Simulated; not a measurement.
# ONC2SeSSiH7, r2SCAN: a self-consistent calculation at fixed positions

Program: an electronic-structure code (development build), plane waves with its own PAW datasets. The system is an isolated atom, molecule or cluster in a periodic box.

## Input

Lengths are in Å, energies in eV and positions fractional. Keys for the starting density, mixing and convergence are left out.

```yaml
crystal:
  lattice:
    - [16.279989, 0.0, 0.0]
    - [0.0, 16.149767, 0.0]
    - [0.0, 0.0, 14.622228]
  atoms:
    - { symbol: O, position: [0.574279054, 0.425262898, 0.401305322] }
    - { symbol: "N", position: [0.577418762, 0.458352096, 0.488580934] }
    - { symbol: C, position: [0.501789644, 0.498480691, 0.510615246] }
    - { symbol: Se, position: [0.502815795, 0.616472515, 0.535893656] }
    - { symbol: S, position: [0.426431923, 0.656783502, 0.417637523] }
    - { symbol: C, position: [0.596384393, 0.393842742, 0.551314862] }
    - { symbol: Si, position: [0.415193705, 0.449322795, 0.515992129] }
    - { symbol: H, position: [0.536106176, 0.380980668, 0.403166217] }
    - { symbol: H, position: [0.417985757, 0.579349568, 0.379071266] }
    - { symbol: H, position: [0.558585695, 0.343216498, 0.543541122] }
    - { symbol: H, position: [0.659528866, 0.372647088, 0.542344313] }
    - { symbol: H, position: [0.59024985, 0.415147662, 0.620928734] }
    - { symbol: H, position: [0.410810652, 0.362230544, 0.498758198] }
    - { symbol: H, position: [0.340471134, 0.493314518, 0.540879806] }
kpoints:
  mp_grid: { grid: [1, 1, 1], shift: [0.0, 0.0, 0.0] }
magnetization:
  spin_polarized: false
scf:
  occupations: { method: gaussian, width: 0.0625 }
  lower_state_search: "off"
hamiltonian:
  pseudopotentials: { kind: paw }
  xc: r2scan
basis:
  ecutwfc: 500
```

## Result

- Free energy: -8585.7272 eV per cell, -613.2662 eV per atom (its zero depends on the PAW datasets)
- Energy extrapolated to zero smearing: -8585.7272 eV per cell
- Valence electrons: 52
- k-points at the start of the run: 1
- Spin: not polarised

Electrons near each atom are the smooth valence density's integral over a sphere (radii in Å: O 0.95, N 1.02, C 1.06, Se 1.40, S 1.32, Si 1.40, H 0.66). The spheres may overlap, only waves up to 11 Å⁻¹ are summed, and the values aren't ionic charges.

| Atom | Electrons |
|---|---|
| O 1 | 6.02 |
| N 2 | 5.69 |
| C 3 | 4.42 |
| Se 4 | 15.19 |
| S 5 | 5.45 |
| C 6 | 4.89 |
| Si 7 | 4.39 |
| H 8 | 1.12 |
| H 9 | 0.72 |
| H 10 | 0.97 |
| H 11 | 0.88 |
| H 12 | 0.90 |
| H 13 | 0.75 |
| H 14 | 0.73 |

Long-wave Fourier components of the smooth valence density, as its integral over the cell times exp(-iG·r), in electrons:

| h k l | d, Å | Re | Im |
|---|---|---|---|
| 1 0 0 | 16.280 | -46.5 | 3.21 |
| 0 1 0 | 16.150 | -40.9 | 5.01 |
| 0 0 1 | 14.622 | -47.4 | -1.17 |
| 1 1 0 | 11.465 | 42.1 | -9.19 |
| 1 -1 0 | 11.465 | 30.9 | 2.58 |
| 1 0 1 | 10.879 | 41.8 | -1.95 |
| 1 0 -1 | 10.879 | 43.1 | -3.81 |
| 0 1 1 | 10.839 | 37.4 | -4.05 |
| 0 1 -1 | 10.839 | 37.4 | -5.45 |
| 1 1 1 | 9.023 | -37.8 | 6.68 |
| 1 1 -1 | 9.023 | -38.6 | 10.3 |
| 1 -1 1 | 9.023 | -29.2 | -2.01 |
| 1 -1 -1 | 9.023 | -28.2 | -3.37 |
| 2 0 0 | 8.140 | 32.9 | -5.81 |

This state isn't known to be the ground state.
